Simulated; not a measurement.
# PtK2Cl6, a composed functional: a self-consistent calculation at fixed positions

Program: an electronic-structure code (development build), plane waves with its own PAW datasets. The cell matches entry 1010235 of the Crystallography Open Database, at 0.996 times its volume per atom.

## Input

Lengths are in Å, energies in eV and positions fractional. Keys for the starting density, mixing and convergence are left out.

```yaml
crystal:
  lattice:
    - [0.0, 4.85573606, 4.85573606]
    - [4.85573606, 0.0, 4.85573606]
    - [4.85573606, 4.85573606, 0.0]
  atoms:
    - { symbol: Pt, position: [0.0, 0.0, 0.0] }
    - { symbol: K, position: [0.25, 0.25, 0.25] }
    - { symbol: K, position: [0.75, 0.75, 0.75] }
    - { symbol: Cl, position: [0.76, 0.24, 0.24] }
    - { symbol: Cl, position: [0.24, 0.76, 0.24] }
    - { symbol: Cl, position: [0.24, 0.76, 0.76] }
    - { symbol: Cl, position: [0.76, 0.24, 0.76] }
    - { symbol: Cl, position: [0.24, 0.24, 0.76] }
    - { symbol: Cl, position: [0.76, 0.76, 0.24] }
kpoints:
  mp_grid: { grid: [3, 3, 3], shift: [0.0, 0.0, 0.0] }
magnetization:
  spin_polarized: false
scf:
  occupations: { method: fermi_dirac, width: 0.0206 }
  lower_state_search: "off"
hamiltonian:
  pseudopotentials: { kind: paw }
  xc: { exchange: pbe, correlation: pbe }
basis:
  ecutwfc: 420
```

## Result

- Free energy: -22086.4831 eV per cell, -2454.0537 eV per atom (its zero depends on the PAW datasets)
- Energy extrapolated to zero smearing: -22086.4831 eV per cell
- Valence electrons: 78
- k-points at the start of the run: 4
- Spin: not polarised

Electrons near each atom are the smooth valence density's integral over a sphere (radii in Å: Pt 1.40, K 1.40, Cl 1.28). The spheres may overlap, only waves up to 11 Å⁻¹ are summed, and the values aren't ionic charges.

| Atom | Electrons |
|---|---|
| Pt 1 | 17.17 |
| K 2 | 7.79 |
| K 3 | 7.79 |
| Cl 4 | 6.24 |
| Cl 5 | 6.24 |
| Cl 6 | 6.24 |
| Cl 7 | 6.24 |
| Cl 8 | 6.24 |
| Cl 9 | 6.24 |

Long-wave Fourier components of the smooth valence density, as its integral over the cell times exp(-iG·r), in electrons:

| h k l | d, Å | Re | Im |
|---|---|---|---|
| 0 0 1 | 5.607 | 17.4 | 0.00 |
| 0 1 0 | 5.607 | 17.4 | 0.00 |
| 1 0 0 | 5.607 | 17.4 | 0.00 |
| 1 1 1 | 5.607 | 17.4 | 0.00 |
| 0 1 1 | 4.856 | 11.5 | 0.00 |
| 1 0 1 | 4.856 | 11.5 | 0.00 |
| 1 1 0 | 4.856 | 11.5 | 0.00 |
| 0 1 -1 | 3.433 | 14.8 | 0.00 |
| 1 0 -1 | 3.433 | 14.8 | 0.00 |
| 1 1 2 | 3.433 | 14.8 | 0.00 |
| 1 -1 0 | 3.433 | 14.8 | 0.00 |
| 1 2 1 | 3.433 | 14.8 | 0.00 |
| 2 1 1 | 3.433 | 14.8 | 0.00 |
| 0 1 2 | 2.928 | 10.1 | 0.00 |

This state isn't known to be the ground state.
